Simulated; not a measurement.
# Ga2N2, r2SCAN: a self-consistent calculation at fixed positions

Program: an electronic-structure code (development build), plane waves with its own PAW datasets. The cell is strained, with displaced atoms. It was generated, and needn't be a real material.

## Input

Lengths are in Å, energies in eV and positions fractional. Keys for the starting density, mixing and convergence are left out.

```yaml
crystal:
  lattice:
    - [1.513648, 2.761205, -0.073717]
    - [-1.585241, 2.802539, -0.052951]
    - [-0.033734, -0.118805, 5.215405]
  atoms:
    - { symbol: Ga, position: [0.16746, 0.412934, 0.982721] }
    - { symbol: Ga, position: [0.64745, 0.682965, 0.51885] }
    - { symbol: "N", position: [0.324771, 0.361927, 0.405632] }
    - { symbol: "N", position: [0.629565, 0.687409, 0.850181] }
kpoints:
  mp_grid: { grid: [7, 7, 4], shift: [0.5, 0.5, 0.5] }
magnetization:
  spin_polarized: false
scf:
  occupations: { method: fermi_dirac }
  lower_state_search: "off"
hamiltonian:
  pseudopotentials: { kind: paw }
  xc: r2scan
basis:
  ecutwfc: 500
```

## Result

- Free energy: -8350.1140 eV per cell, -2087.5285 eV per atom (its zero depends on the PAW datasets)
- Energy extrapolated to zero smearing: -8350.1140 eV per cell
- Valence electrons: 36
- k-points at the start of the run: 98
- Spin: not polarised

Electrons near each atom are the smooth valence density's integral over a sphere (radii in Å: Ga 1.40, N 1.02). The spheres may overlap, only waves up to 11 Å⁻¹ are summed, and the values aren't ionic charges.

| Atom | Electrons |
|---|---|
| Ga 1 | 13.19 |
| Ga 2 | 13.57 |
| N 3 | 5.02 |
| N 4 | 5.41 |

Long-wave Fourier components of the smooth valence density, as its integral over the cell times exp(-iG·r), in electrons:

| h k l | d, Å | Re | Im |
|---|---|---|---|
| 0 0 1 | 5.211 | -1.13 | 3.63 |
| 1 1 0 | 2.779 | -14.4 | -3.39 |
| 0 1 0 | 2.737 | -14.2 | 3.96 |
| 1 0 0 | 2.676 | -4.58 | -1.01 |
| 0 0 2 | 2.606 | 16.5 | 5.73 |
| 1 1 -1 | 2.500 | -7.09 | 8.73 |
| 0 1 -1 | 2.433 | 1.13 | -7.02 |
| 1 0 -1 | 2.414 | 11.7 | -8.87 |
| 0 1 1 | 2.413 | -6.42 | -9.02 |
| 1 1 1 | 2.407 | 1.09 | 5.50 |
| 1 0 1 | 2.348 | 5.41 | -10.7 |
| 1 1 -2 | 1.946 | -7.09 | 0.66 |
| 1 0 -2 | 1.899 | -3.29 | -1.22 |
| 0 1 -2 | 1.897 | -10.3 | 3.85 |

This state isn't known to be the ground state.
